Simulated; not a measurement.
# As7Si, r2SCAN: a self-consistent calculation at fixed positions

Program: an electronic-structure code (development build), plane waves with its own PAW datasets. The cell is a crystal's, with a point defect. It was generated, and needn't be a real material.

## Input

Lengths are in Å, energies in eV and positions fractional. Keys for the starting density, mixing and convergence are left out.

```yaml
crystal:
  lattice:
    - [-3.031664, 3.045726, 5.892198]
    - [2.942941, -3.098482, 5.874215]
    - [2.985444, 3.070246, -0.03537]
  atoms:
    - { symbol: As, position: [0.976922, 0.009327, 0.942247] }
    - { symbol: As, position: [0.000369, 0.48082, 0.462627] }
    - { symbol: As, position: [0.488753, 0.005002, 0.445098] }
    - { symbol: Si, position: [0.479623, 0.454837, 0.967977] }
    - { symbol: As, position: [0.133299, 0.137659, 0.484851] }
    - { symbol: As, position: [0.132942, 0.633458, 0.054288] }
    - { symbol: As, position: [0.588375, 0.155413, 0.949495] }
    - { symbol: As, position: [0.668101, 0.613836, 0.571288] }
kpoints:
  mp_grid: { grid: [3, 3, 4], shift: [0.0, 0.0, 0.0] }
magnetization:
  spin_polarized: false
scf:
  occupations: { method: fermi_dirac }
  lower_state_search: "off"
hamiltonian:
  pseudopotentials: { kind: paw }
  xc: r2scan
basis:
  ecutwfc: 500
```

## Result

- Free energy: -34686.1523 eV per cell, -4335.7690 eV per atom (its zero depends on the PAW datasets)
- Energy extrapolated to zero smearing: -34686.0739 eV per cell
- Valence electrons: 109
- k-points at the start of the run: 19
- Spin: not polarised

Electrons near each atom are the smooth valence density's integral over a sphere (radii in Å: As 1.40, Si 1.40). The spheres may overlap, only waves up to 11 Å⁻¹ are summed, and the values aren't ionic charges.

| Atom | Electrons |
|---|---|
| As 1 | 13.78 |
| As 2 | 14.13 |
| As 3 | 13.89 |
| Si 4 | 3.37 |
| As 5 | 14.02 |
| As 6 | 13.93 |
| As 7 | 14.28 |
| As 8 | 13.88 |

Long-wave Fourier components of the smooth valence density, as its integral over the cell times exp(-iG·r), in electrons:

| h k l | d, Å | Re | Im |
|---|---|---|---|
| 1 0 0 | 6.941 | 10.5 | -0.58 |
| 0 1 0 | 6.910 | 7.78 | -6.32 |
| 1 1 0 | 5.883 | -14.1 | 0.48 |
| 1 -1 0 | 4.283 | -9.70 | -6.33 |
| 0 0 1 | 4.280 | -9.76 | 1.63 |
| 0 1 -1 | 3.693 | 6.96 | -1.16 |
| 1 0 1 | 3.664 | -6.52 | -4.43 |
| 1 0 -1 | 3.623 | 14.3 | 3.16 |
| 0 1 1 | 3.587 | 10.0 | 3.93 |
| 2 1 0 | 3.572 | 14.3 | -4.26 |
| 1 2 0 | 3.560 | 9.10 | 2.62 |
| 1 1 -1 | 3.489 | 33.5 | 35.3 |
| 2 0 0 | 3.470 | 30.6 | -36.0 |
| 0 2 0 | 3.455 | 28.0 | -41.1 |

This state isn't known to be the ground state.
